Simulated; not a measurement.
# Cs4F8O2Te2, a composed functional: a self-consistent calculation at fixed positions

Program: an electronic-structure code (development build), plane waves with its own PAW datasets. The cell is strained, with displaced atoms. It was generated, and needn't be a real material.

## Input

Lengths are in Å, energies in eV and positions fractional. Keys for the starting density, mixing and convergence are left out.

```yaml
crystal:
  lattice:
    - [6.707196, -0.114291, 0.064361]
    - [3.478562, -7.284957, 0.251056]
    - [-0.068936, 0.214411, -7.109825]
  atoms:
    - { symbol: Cs, position: [0.558957, 0.861987, 0.747636] }
    - { symbol: Cs, position: [0.454215, 0.128062, 0.243284] }
    - { symbol: F, position: [0.122081, 0.215519, 0.942826] }
    - { symbol: F, position: [0.896981, 0.784557, 0.458698] }
    - { symbol: F, position: [0.310308, 0.790002, 0.03225] }
    - { symbol: F, position: [0.647658, 0.226532, 0.546264] }
    - { symbol: F, position: [0.864665, 0.775989, 0.043297] }
    - { symbol: F, position: [0.097054, 0.220633, 0.543191] }
    - { symbol: F, position: [0.690681, 0.193379, 0.955153] }
    - { symbol: F, position: [0.345159, 0.769286, 0.440045] }
    - { symbol: Cs, position: [0.247899, 0.536484, 0.751258] }
    - { symbol: Cs, position: [0.7515, 0.479035, 0.240078] }
    - { symbol: O, position: [0.777137, 0.447563, 0.73689] }
    - { symbol: O, position: [0.231158, 0.551491, 0.256724] }
    - { symbol: Te, position: [0.890106, 0.220299, 0.746638] }
    - { symbol: Te, position: [0.123183, 0.775926, 0.250926] }
kpoints:
  mp_grid: { grid: [3, 3, 3], shift: [0.0, 0.5, 0.0] }
magnetization:
  spin_polarized: false
scf:
  occupations: { method: fermi_dirac }
  lower_state_search: "off"
hamiltonian:
  pseudopotentials: { kind: paw }
  xc: { exchange: rpw86, correlation: none }
basis:
  ecutwfc: 420
```

## Result

- Free energy: -44080.1379 eV per cell, -2755.0086 eV per atom (its zero depends on the PAW datasets)
- Energy extrapolated to zero smearing: -44080.1379 eV per cell
- Valence electrons: 136
- k-points at the start of the run: 14
- Spin: not polarised

Electrons near each atom are the smooth valence density's integral over a sphere (radii in Å: Cs 1.40, F 0.96, O 0.95, Te 1.40). The spheres may overlap, only waves up to 11 Å⁻¹ are summed, and the values aren't ionic charges.

| Atom | Electrons |
|---|---|
| Cs 1 | 6.67 |
| Cs 2 | 6.67 |
| F 3 | 6.70 |
| F 4 | 6.69 |
| F 5 | 6.71 |
| F 6 | 6.70 |
| F 7 | 6.67 |
| F 8 | 6.71 |
| F 9 | 6.69 |
| F 10 | 6.74 |
| Cs 11 | 6.66 |
| Cs 12 | 6.65 |
| O 13 | 5.92 |
| O 14 | 5.95 |
| Te 15 | 15.01 |
| Te 16 | 15.11 |

Long-wave Fourier components of the smooth valence density, as its integral over the cell times exp(-iG·r), in electrons:

| h k l | d, Å | Re | Im |
|---|---|---|---|
| 0 1 0 | 7.215 | 0.60 | 1.25 |
| 0 0 1 | 7.099 | -0.24 | 0.64 |
| 1 1 0 | 6.159 | 20.6 | -0.25 |
| 1 0 0 | 6.003 | 16.6 | 0.18 |
| 0 1 -1 | 5.219 | -29.8 | 0.19 |
| 0 1 1 | 4.915 | 34.0 | 1.37 |
| 1 1 -1 | 4.752 | -23.3 | 0.33 |
| 1 0 1 | 4.604 | -20.5 | 1.77 |
| 1 0 -1 | 4.564 | 21.3 | -1.64 |
| 1 1 1 | 4.559 | 20.1 | -0.71 |
| 1 2 0 | 3.971 | -23.9 | 1.10 |
| 1 -1 0 | 3.848 | -24.7 | 1.89 |
| 0 2 0 | 3.607 | -47.8 | -2.77 |
| 1 2 -1 | 3.558 | -24.5 | 0.94 |

This state isn't known to be the ground state.
